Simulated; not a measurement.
# Zn12S11, PBE: a self-consistent calculation at fixed positions

Program: an electronic-structure code (development build), plane waves with its own PAW datasets. The cell is a crystal's, with a point defect. It was generated, and needn't be a real material.

## Input

Lengths are in Å, energies in eV and positions fractional. Keys for the starting density, mixing and convergence are left out.

```yaml
crystal:
  lattice:
    - [0.0, 5.40781999, 5.40781999]
    - [5.40781999, 0.0, 5.40781999]
    - [8.11172998, 8.11172998, 0.0]
  atoms:
    - { symbol: Zn, position: [0.0, 0.0, 0.0] }
    - { symbol: Zn, position: [0.0, 0.0, 0.333333333] }
    - { symbol: Zn, position: [0.0, 0.0, 0.666666667] }
    - { symbol: Zn, position: [0.0, 0.5, 0.0] }
    - { symbol: Zn, position: [0.0, 0.5, 0.333333333] }
    - { symbol: Zn, position: [0.010545933, 0.496484689, 0.664323126], spin: 0.25 }
    - { symbol: Zn, position: [0.5, 0.0, 0.0] }
    - { symbol: Zn, position: [0.5, 0.0, 0.333333333] }
    - { symbol: Zn, position: [0.496484689, 0.010545933, 0.664323126], spin: 0.25 }
    - { symbol: Zn, position: [0.496484689, 0.496484689, 0.007030622], spin: 0.25 }
    - { symbol: Zn, position: [0.5, 0.5, 0.333333333] }
    - { symbol: Zn, position: [0.496484689, 0.496484689, 0.664323126], spin: 0.25 }
    - { symbol: S, position: [0.125, 0.125, 0.083333333] }
    - { symbol: S, position: [0.125, 0.125, 0.416666667] }
    - { symbol: S, position: [0.125, 0.125, 0.75] }
    - { symbol: S, position: [0.125, 0.625, 0.083333333] }
    - { symbol: S, position: [0.125, 0.625, 0.416666667] }
    - { symbol: S, position: [0.125, 0.625, 0.75] }
    - { symbol: S, position: [0.625, 0.125, 0.083333333] }
    - { symbol: S, position: [0.625, 0.125, 0.416666667] }
    - { symbol: S, position: [0.625, 0.125, 0.75] }
    - { symbol: S, position: [0.625, 0.625, 0.083333333] }
    - { symbol: S, position: [0.625, 0.625, 0.416666667] }
kpoints:
  mp_grid: { grid: [3, 3, 2], shift: [0.5, 0.5, 0.0] }
magnetization:
  spin_polarized: true
scf:
  occupations: { method: fermi_dirac, width: 0.0326 }
hamiltonian:
  pseudopotentials: { kind: paw }
  xc: pbe
basis:
  ecutwfc: 420
total_charge: 1
```

## Result

- Free energy: -49773.3716 eV per cell, -2164.0596 eV per atom (its zero depends on the PAW datasets)
- Energy extrapolated to zero smearing: -49773.3669 eV per cell
- Valence electrons: 209
- k-points at the start of the run: 8
- Spin: collinear, with every site's spin moment under 0.01 μB

Electrons near each atom are the smooth valence density's integral over a sphere (radii in Å: Zn 1.40, S 1.32). The spheres may overlap, only waves up to 11 Å⁻¹ are summed, and the values aren't ionic charges.

| Atom | Electrons |
|---|---|
| Zn 1 | 11.44 |
| Zn 2 | 11.43 |
| Zn 3 | 11.43 |
| Zn 4 | 11.44 |
| Zn 5 | 11.43 |
| Zn 6 | 11.27 |
| Zn 7 | 11.44 |
| Zn 8 | 11.43 |
| Zn 9 | 11.27 |
| Zn 10 | 11.26 |
| Zn 11 | 11.44 |
| Zn 12 | 11.27 |
| S 13 | 5.44 |
| S 14 | 5.44 |
| S 15 | 5.43 |
| S 16 | 5.43 |
| S 17 | 5.43 |
| S 18 | 5.43 |
| S 19 | 5.43 |
| S 20 | 5.43 |
| S 21 | 5.43 |
| S 22 | 5.43 |
| S 23 | 5.43 |

Long-wave Fourier components of the smooth valence density, as its integral over the cell times exp(-iG·r), in electrons:

| h k l | d, Å | Re | Im |
|---|---|---|---|
| 0 0 1 | 9.367 | -0.45 | -6.39 |
| 1 1 1 | 6.623 | -6.28 | -0.64 |
| 0 1 0 | 6.244 | 3.63 | -5.03 |
| 1 0 0 | 6.244 | 3.63 | -5.03 |
| 0 1 1 | 6.244 | 4.72 | 4.46 |
| 1 0 1 | 6.244 | 4.72 | 4.46 |
| 1 1 0 | 5.408 | 0.00 | 6.55 |
| 1 1 2 | 5.408 | 0.90 | -5.76 |
| 0 0 2 | 4.683 | 5.25 | -1.27 |
| 0 1 -1 | 4.543 | -3.79 | -3.19 |
| 1 0 -1 | 4.543 | -3.79 | -3.19 |
| 0 1 2 | 4.543 | -4.20 | 4.35 |
| 1 0 2 | 4.543 | -4.20 | 4.35 |
| 1 -1 0 | 3.824 | -3.62 | 0.00 |

This state isn't known to be the ground state.
